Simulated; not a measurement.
# ReN6Sr2Er, r2SCAN: a self-consistent calculation at fixed positions

Program: an electronic-structure code (development build), plane waves with its own PAW datasets. The cell is a known structure type with other elements put in, at an estimated volume. It was generated, and needn't be a real material.

## Input

Lengths are in Å, energies in eV and positions fractional. Keys for the starting density, mixing and convergence are left out.

```yaml
crystal:
  lattice:
    - [0.0, 4.166809, 4.166809]
    - [4.166809, 0.0, 4.166809]
    - [4.166809, 4.166809, 0.0]
  atoms:
    - { symbol: Re, position: [0.0, 0.0, 0.0] }
    - { symbol: "N", position: [0.75, 0.25, 0.25] }
    - { symbol: "N", position: [0.25, 0.75, 0.25] }
    - { symbol: "N", position: [0.25, 0.75, 0.75] }
    - { symbol: "N", position: [0.75, 0.25, 0.75] }
    - { symbol: "N", position: [0.25, 0.25, 0.75] }
    - { symbol: "N", position: [0.75, 0.75, 0.25] }
    - { symbol: Sr, position: [0.25, 0.25, 0.25] }
    - { symbol: Sr, position: [0.75, 0.75, 0.75] }
    - { symbol: Er, position: [0.5, 0.5, 0.5] }
kpoints:
  mp_grid: { grid: [4, 4, 4], shift: [0.0, 0.0, 0.0] }
magnetization:
  spin_polarized: false
scf:
  occupations: { method: fermi_dirac }
  lower_state_search: standard
hamiltonian:
  pseudopotentials: { kind: paw }
  xc: r2scan
basis:
  ecutwfc: 500
```

## Result

- Free energy: -32398.2097 eV per cell, -3239.8210 eV per atom (its zero depends on the PAW datasets)
- Energy extrapolated to zero smearing: -32398.0026 eV per cell
- Valence electrons: 87
- k-points at the start of the run: 36 (the crystal's symmetry wasn't imposed)
- Spin: not polarised

Electrons near each atom are the smooth valence density's integral over a sphere (radii in Å: Re 1.40, N 1.02, Sr 1.40, Er 1.40). The spheres may overlap, only waves up to 11 Å⁻¹ are summed, and the values aren't ionic charges.

| Atom | Electrons |
|---|---|
| Re 1 | 13.79 |
| N 2 | 4.75 |
| N 3 | 4.75 |
| N 4 | 4.75 |
| N 5 | 4.75 |
| N 6 | 4.75 |
| N 7 | 4.75 |
| Sr 8 | 7.99 |
| Sr 9 | 7.99 |
| Er 10 | 20.98 |

Long-wave Fourier components of the smooth valence density, as its integral over the cell times exp(-iG·r), in electrons:

| h k l | d, Å | Re | Im |
|---|---|---|---|
| 0 0 1 | 4.811 | -6.85 | 0.00 |
| 0 1 0 | 4.811 | -6.85 | 0.00 |
| 1 0 0 | 4.811 | -6.85 | 0.00 |
| 1 1 1 | 4.811 | -6.85 | 0.00 |
| 0 1 1 | 4.167 | 23.4 | 0.00 |
| 1 0 1 | 4.167 | 23.4 | 0.00 |
| 1 1 0 | 4.167 | 23.4 | 0.00 |
| 0 1 -1 | 2.946 | 24.5 | 0.00 |
| 1 0 -1 | 2.946 | 24.4 | 0.00 |
| 1 1 2 | 2.946 | 24.5 | 0.00 |
| 1 2 1 | 2.946 | 24.5 | 0.00 |
| 1 -1 0 | 2.946 | 24.5 | 0.00 |
| 2 1 1 | 2.946 | 24.5 | 0.00 |
| 0 1 2 | 2.513 | -6.19 | 0.00 |

This state isn't known to be the ground state.
